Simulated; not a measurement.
# Mn2Se4, BLYP: a self-consistent calculation at fixed positions

Program: an electronic-structure code (development build), plane waves with its own PAW datasets. The cell is a known structure type with other elements put in, at an estimated volume. It was generated, and needn't be a real material.

## Input

Lengths are in Å, energies in eV and positions fractional. Keys for the starting density, mixing and convergence are left out.

```yaml
crystal:
  lattice:
    - [4.82651966, 0.0, 0.0]
    - [0.0, 5.82877317, 0.0]
    - [0.0, 0.0, 3.61116161]
  atoms:
    - { symbol: Mn, position: [0.0, 0.0, 0.0] }
    - { symbol: Mn, position: [0.5, 0.5, 0.5] }
    - { symbol: Se, position: [0.2138, 0.3694, 0.0] }
    - { symbol: Se, position: [0.7862, 0.6306, 0.0] }
    - { symbol: Se, position: [0.7138, 0.1306, 0.5] }
    - { symbol: Se, position: [0.2862, 0.8694, 0.5] }
kpoints:
  mp_grid: { grid: [4, 3, 5], shift: [0.0, 0.0, 0.5] }
magnetization:
  spin_polarized: false
scf:
  occupations: { method: fermi_dirac, width: 0.0616 }
  lower_state_search: "off"
hamiltonian:
  pseudopotentials: { kind: paw }
  xc: blyp
basis:
  ecutwfc: 420
```

## Result

- Free energy: -29733.7896 eV per cell, -4955.6316 eV per atom (its zero depends on the PAW datasets)
- Energy extrapolated to zero smearing: -29733.7381 eV per cell
- Valence electrons: 94
- k-points at the start of the run: 18
- Spin: not polarised

Electrons near each atom are the smooth valence density's integral over a sphere (radii in Å: Mn 1.40, Se 1.40). The spheres may overlap, only waves up to 11 Å⁻¹ are summed, and the values aren't ionic charges.

| Atom | Electrons |
|---|---|
| Mn 1 | 15.01 |
| Mn 2 | 15.01 |
| Se 3 | 15.23 |
| Se 4 | 15.23 |
| Se 5 | 15.23 |
| Se 6 | 15.23 |

Long-wave Fourier components of the smooth valence density, as the integral over the cell of the density times exp(-iG·r), in electrons:

| h k l | d, Å | Re | Im |
|---|---|---|---|
| 1 1 0 | 3.717 | 15.9 | 0.00 |
| 1 -1 0 | 3.717 | 15.9 | 0.00 |
| 0 1 1 | 3.070 | -8.79 | 0.00 |
| 0 1 -1 | 3.070 | -8.79 | 0.00 |
| 0 2 0 | 2.914 | 17.5 | 0.00 |
| 1 0 1 | 2.891 | 30.0 | 0.00 |
| 1 0 -1 | 2.891 | 30.0 | 0.00 |
| 1 1 1 | 2.590 | -28.0 | 0.00 |
| 1 1 -1 | 2.590 | -28.0 | 0.00 |
| 1 -1 1 | 2.590 | 28.0 | 0.00 |
| 1 -1 -1 | 2.590 | 28.0 | 0.00 |
| 1 2 0 | 2.495 | 37.0 | 0.00 |
| 1 -2 0 | 2.495 | -37.0 | 0.00 |
| 2 0 0 | 2.413 | -15.6 | 0.00 |

This state isn't known to be the ground state. Spin polarisation was switched off, and a magnetic state may lie much lower.
